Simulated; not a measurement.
# NNiLi, HSE06: a self-consistent calculation at fixed positions

Program: an electronic-structure code (development build), plane waves with its own PAW datasets. The cell is a crystal's, with a point defect. It was generated, and needn't be a real material.

## Input

Lengths are in Å, energies in eV and positions fractional. Keys for the starting density, mixing and convergence are left out.

```yaml
crystal:
  lattice:
    - [1.8527, 3.20803, 0.012853]
    - [-1.85658, 3.210271, -0.005796]
    - [0.017568, 0.003838, 3.501142]
  atoms:
    - { symbol: "N", position: [0.697871, 0.681771, 0.996334] }
    - { symbol: Ni, position: [0.671675, 0.640816, 0.502319] }
    - { symbol: Li, position: [0.998221, 0.970874, 0.52598] }
kpoints:
  mp_grid: { grid: [3, 3, 3], shift: [0, 0, 0] }
magnetization:
  spin_polarized: false
scf:
  occupations: { method: gaussian, width: 0.0781 }
hamiltonian:
  pseudopotentials: { kind: paw }
  xc: hse06
basis:
  ecutwfc: 420
```

## Result

The hybrid ran on the mesh above. Its free energy and density were then corrected to a 6×6×5 mesh, by adding the change that a PBE run showed between the two meshes.

- Free energy: -6424.2379 eV per cell, -2141.4126 eV per atom (its zero depends on the PAW datasets)
- Valence electrons: 26
- k-points at the start of the run: 14
- Spin: not polarised

Electrons near each atom are the smooth valence density's integral over a sphere (radii in Å: N 1.02, Ni 1.38, Li 1.40). The spheres may overlap, only waves up to 11 Å⁻¹ are summed, and the values aren't ionic charges.

| Atom | Electrons |
|---|---|
| N 1 | 4.78 |
| Ni 2 | 18.54 |
| Li 3 | 3.18 |

Long-wave Fourier components of the smooth valence density, as its integral over the cell times exp(-iG·r), in electrons:

| h k l | d, Å | Re | Im |
|---|---|---|---|
| 0 0 1 | 3.501 | -12.7 | 0.63 |
| 0 1 0 | 3.213 | -8.50 | 14.4 |
| 1 0 0 | 3.210 | -5.90 | 15.7 |
| 1 1 0 | 3.209 | -6.05 | -15.0 |
| 1 0 1 | 2.377 | 2.96 | -7.96 |
| 0 1 -1 | 2.376 | 5.13 | -7.34 |
| 1 1 1 | 2.368 | 1.29 | 9.10 |
| 1 1 -1 | 2.363 | 0.98 | 8.78 |
| 0 1 1 | 2.358 | 4.62 | -7.07 |
| 1 0 -1 | 2.354 | 3.39 | -8.25 |
| 1 -1 0 | 1.855 | 12.8 | -2.31 |
| 1 2 0 | 1.854 | 12.2 | 2.68 |
| 2 1 0 | 1.852 | 12.6 | 0.44 |
| 0 0 2 | 1.750 | 12.1 | -0.67 |

This state isn't known to be the ground state.
